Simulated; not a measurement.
# Ag2V4P8, a composed functional: a self-consistent calculation at fixed positions

Program: an electronic-structure code (development build), plane waves with its own PAW datasets. The cell is a known structure type with other elements put in, at an estimated volume. It was generated, and needn't be a real material.

## Input

Lengths are in Å, energies in eV and positions fractional. Keys for the starting density, mixing and convergence are left out.

```yaml
crystal:
  lattice:
    - [-5.13881904, 0.0, 0.0]
    - [2.56940952, 0.0, 9.3802153]
    - [2.56940952, 4.73021118, 0.0]
  atoms:
    - { symbol: Ag, position: [0.625, 0.25, 0.25] }
    - { symbol: Ag, position: [0.375, 0.75, 0.75] }
    - { symbol: V, position: [0.00541, 0.01082, 0.25] }
    - { symbol: V, position: [0.24459, 0.48918, 0.25] }
    - { symbol: V, position: [0.99459, 0.98918, 0.75] }
    - { symbol: V, position: [0.75541, 0.51082, 0.75] }
    - { symbol: P, position: [0.32329, 0.13734, 0.63626] }
    - { symbol: P, position: [0.81405, 0.13734, 0.86374] }
    - { symbol: P, position: [0.04969, 0.36266, 0.86374] }
    - { symbol: P, position: [0.31297, 0.36266, 0.63626] }
    - { symbol: P, position: [0.67671, 0.86266, 0.36374] }
    - { symbol: P, position: [0.18595, 0.86266, 0.13626] }
    - { symbol: P, position: [0.95031, 0.63734, 0.13626] }
    - { symbol: P, position: [0.68703, 0.63734, 0.36374] }
kpoints:
  mp_grid: { grid: [4, 2, 4], shift: [0.0, 0.0, 0.5] }
magnetization:
  spin_polarized: false
scf:
  occupations: { method: fermi_dirac, width: 0.0227 }
  lower_state_search: "off"
hamiltonian:
  pseudopotentials: { kind: paw }
  xc: { exchange: r2scan, correlation: pbe }
basis:
  ecutwfc: 500
```

## Result

- Free energy: -32946.0314 eV per cell, -2353.2880 eV per atom (its zero depends on the PAW datasets)
- Energy extrapolated to zero smearing: -32946.0175 eV per cell
- Valence electrons: 130
- k-points at the start of the run: 12
- Spin: not polarised

Electrons near each atom are the smooth valence density's integral over a sphere (radii in Å: Ag 1.40, V 1.40, P 1.39). The spheres may overlap, only waves up to 11 Å⁻¹ are summed, and the values aren't ionic charges.

| Atom | Electrons |
|---|---|
| Ag 1 | 17.84 |
| Ag 2 | 17.84 |
| V 3 | 12.97 |
| V 4 | 12.97 |
| V 5 | 12.97 |
| V 6 | 12.97 |
| P 7 | 5.22 |
| P 8 | 5.22 |
| P 9 | 5.22 |
| P 10 | 5.22 |
| P 11 | 5.22 |
| P 12 | 5.22 |
| P 13 | 5.22 |
| P 14 | 5.22 |

Long-wave Fourier components of the smooth valence density, as its integral over the cell times exp(-iG·r), in electrons:

| h k l | d, Å | Re | Im |
|---|---|---|---|
| 0 2 0 | 4.690 | 6.62 | 0.00 |
| 1 0 0 | 4.390 | 2.77 | 0.00 |
| 1 0 -1 | 4.390 | 2.77 | 0.00 |
| 1 -1 0 | 4.390 | 2.77 | 0.00 |
| 1 -1 -1 | 4.390 | -2.77 | 0.00 |
| 0 1 1 | 4.224 | -19.7 | 0.00 |
| 0 1 -1 | 4.224 | 19.7 | 0.00 |
| 1 1 0 | 3.661 | 30.7 | 0.00 |
| 1 1 -1 | 3.661 | -30.7 | 0.00 |
| 1 -2 0 | 3.661 | 30.7 | 0.00 |
| 1 -2 -1 | 3.661 | 30.7 | 0.00 |
| 1 2 0 | 2.886 | 39.9 | 0.00 |
| 1 2 -1 | 2.886 | 39.9 | 0.00 |
| 1 -3 0 | 2.886 | 39.9 | 0.00 |

This state isn't known to be the ground state.
